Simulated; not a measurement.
# SbNSe3, PBE with spin-orbit coupling: a self-consistent calculation at fixed positions

Program: an electronic-structure code (development build), plane waves with its own PAW datasets. The cell is a known structure type with other elements put in, then strained and with its atoms displaced. It was generated, and needn't be a real material.

## Input

Lengths are in Å, energies in eV and positions fractional. Keys for the starting density, mixing and convergence are left out.

```yaml
crystal:
  lattice:
    - [4.815093, 0.022288, 0.123688]
    - [0.022288, 4.779293, -0.016882]
    - [0.123688, -0.016882, 4.99963]
  atoms:
    - { symbol: Sb, position: [0.496122, 0.489219, 0.50005] }
    - { symbol: "N", position: [0.993578, 0.998811, 0.00135] }
    - { symbol: Se, position: [0.989306, 0.509334, 0.510654] }
    - { symbol: Se, position: [0.491772, 0.987145, 0.501617] }
    - { symbol: Se, position: [0.491145, 0.509665, 0.984222] }
kpoints:
  mp_grid: { grid: [4, 4, 4], shift: [0.0, 0.0, 0.0] }
magnetization:
  noncollinear: true
  spin_orbit: true
scf:
  occupations: { method: fermi_dirac }
hamiltonian:
  pseudopotentials: { kind: paw_fr }
  xc: pbe
basis:
  ecutwfc: 420
```

## Result

- Free energy: -23267.8595 eV per cell, -4653.5719 eV per atom (its zero depends on the PAW datasets)
- Energy extrapolated to zero smearing: -23267.7053 eV per cell
- Valence electrons: 68
- k-points at the start of the run: 36
- Spin: spinor wavefunctions, with every site's spin moment under 0.01 μB

Electrons near each atom are the smooth valence density's integral over a sphere (radii in Å: Sb 1.40, N 1.02, Se 1.40). The spheres may overlap, only waves up to 11 Å⁻¹ are summed, and the values aren't ionic charges.

| Atom | Electrons |
|---|---|
| Sb 1 | 13.66 |
| N 2 | 4.06 |
| Se 3 | 15.12 |
| Se 4 | 15.16 |
| Se 5 | 14.98 |

Long-wave Fourier components of the smooth valence density, as its integral over the cell times exp(-iG·r), in electrons:

| h k l | d, Å | Re | Im |
|---|---|---|---|
| 0 0 1 | 4.995 | -21.2 | 2.38 |
| 1 0 0 | 4.810 | -20.8 | -0.65 |
| 0 1 0 | 4.779 | -20.7 | 1.94 |
| 1 0 1 | 3.556 | 1.72 | -1.01 |
| 0 1 -1 | 3.466 | 1.71 | 1.63 |
| 0 1 1 | 3.441 | 1.43 | -2.11 |
| 1 1 0 | 3.407 | 1.49 | -0.65 |
| 1 0 -1 | 3.381 | 1.57 | 0.08 |
| 1 -1 0 | 3.374 | 1.43 | -0.08 |
| 1 1 1 | 2.855 | 25.9 | 1.01 |
| 1 -1 1 | 2.850 | 25.7 | 2.90 |
| 1 1 -1 | 2.775 | 25.4 | 0.57 |
| 1 -1 -1 | 2.745 | 25.2 | 2.40 |
| 0 0 2 | 2.497 | 38.4 | 0.38 |

A later search on this cell and these settings reached a state 291 meV per atom lower, so the state above isn't the ground state.
